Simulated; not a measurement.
# La2Cu7P6, r2SCAN: a self-consistent calculation at fixed positions

Program: an electronic-structure code (development build), plane waves with its own PAW datasets. The cell is a crystal's, with a point defect. It was generated, and needn't be a real material.

## Input

Lengths are in Å, energies in eV and positions fractional. Keys for the starting density, mixing and convergence are left out.

```yaml
crystal:
  lattice:
    - [5.878909, 0.055811, 0.012353]
    - [0.055811, 5.846772, 0.048146]
    - [0.015693, 0.061163, 7.524571]
  atoms:
    - { symbol: La, position: [0.24474, 0.268827, 0.002519] }
    - { symbol: La, position: [0.731153, 0.78286, 0.980119] }
    - { symbol: Cu, position: [0.472997, 0.013758, 0.699964] }
    - { symbol: Cu, position: [0.473734, 0.510083, 0.628697] }
    - { symbol: Cu, position: [0.014816, 0.502738, 0.671892] }
    - { symbol: Cu, position: [0.990855, 0.028782, 0.678727] }
    - { symbol: Cu, position: [0.970087, 0.981073, 0.316219] }
    - { symbol: Cu, position: [0.988653, 0.491799, 0.360721] }
    - { symbol: Cu, position: [0.523381, 0.998758, 0.336215] }
    - { symbol: P, position: [0.774799, 0.262077, 0.836024] }
    - { symbol: P, position: [0.221226, 0.733248, 0.84818] }
    - { symbol: P, position: [0.243609, 0.756805, 0.138435] }
    - { symbol: P, position: [0.7677, 0.275579, 0.152112] }
    - { symbol: P, position: [0.224793, 0.271729, 0.49173] }
    - { symbol: P, position: [0.764322, 0.745769, 0.519406] }
kpoints:
  mp_grid: { grid: [3, 3, 3], shift: [0.5, 0.5, 0.0] }
magnetization:
  spin_polarized: false
scf:
  occupations: { method: cold, width: 0.0564 }
  lower_state_search: "off"
hamiltonian:
  pseudopotentials: { kind: paw }
  xc: r2scan
basis:
  ecutwfc: 500
```

## Result

- Free energy: -63510.0692 eV per cell, -4234.0046 eV per atom (its zero depends on the PAW datasets)
- Energy extrapolated to zero smearing: -63510.0690 eV per cell
- Valence electrons: 185
- k-points at the start of the run: 14
- Spin: not polarised

Electrons near each atom are the smooth valence density's integral over a sphere (radii in Å: La 1.40, Cu 1.40, P 1.39). The spheres may overlap, only waves up to 11 Å⁻¹ are summed, and the values aren't ionic charges.

| Atom | Electrons |
|---|---|
| La 1 | 8.24 |
| La 2 | 8.22 |
| Cu 3 | 18.53 |
| Cu 4 | 18.59 |
| Cu 5 | 19.10 |
| Cu 6 | 18.84 |
| Cu 7 | 18.66 |
| Cu 8 | 18.92 |
| Cu 9 | 18.46 |
| P 10 | 4.80 |
| P 11 | 4.89 |
| P 12 | 4.67 |
| P 13 | 4.60 |
| P 14 | 4.93 |
| P 15 | 4.78 |

Long-wave Fourier components of the smooth valence density, as its integral over the cell times exp(-iG·r), in electrons:

| h k l | d, Å | Re | Im |
|---|---|---|---|
| 0 0 1 | 7.524 | -43.3 | 18.2 |
| 1 0 0 | 5.878 | 19.9 | 0.61 |
| 0 1 0 | 5.845 | 16.0 | -1.99 |
| 0 1 1 | 4.653 | 6.00 | -12.0 |
| 1 0 1 | 4.641 | 1.71 | -11.9 |
| 1 0 -1 | 4.623 | -17.4 | 10.4 |
| 0 1 -1 | 4.580 | 0.29 | 13.6 |
| 1 1 0 | 4.185 | -23.6 | 5.88 |
| 1 -1 0 | 4.106 | -10.5 | 11.1 |
| 0 0 2 | 3.762 | -40.7 | -8.79 |
| 1 1 1 | 3.680 | 11.2 | 5.69 |
| 1 1 -1 | 3.635 | 2.47 | -9.59 |
| 1 -1 -1 | 3.618 | 6.84 | -11.1 |
| 1 -1 1 | 3.591 | 5.37 | 4.97 |

This state isn't known to be the ground state.
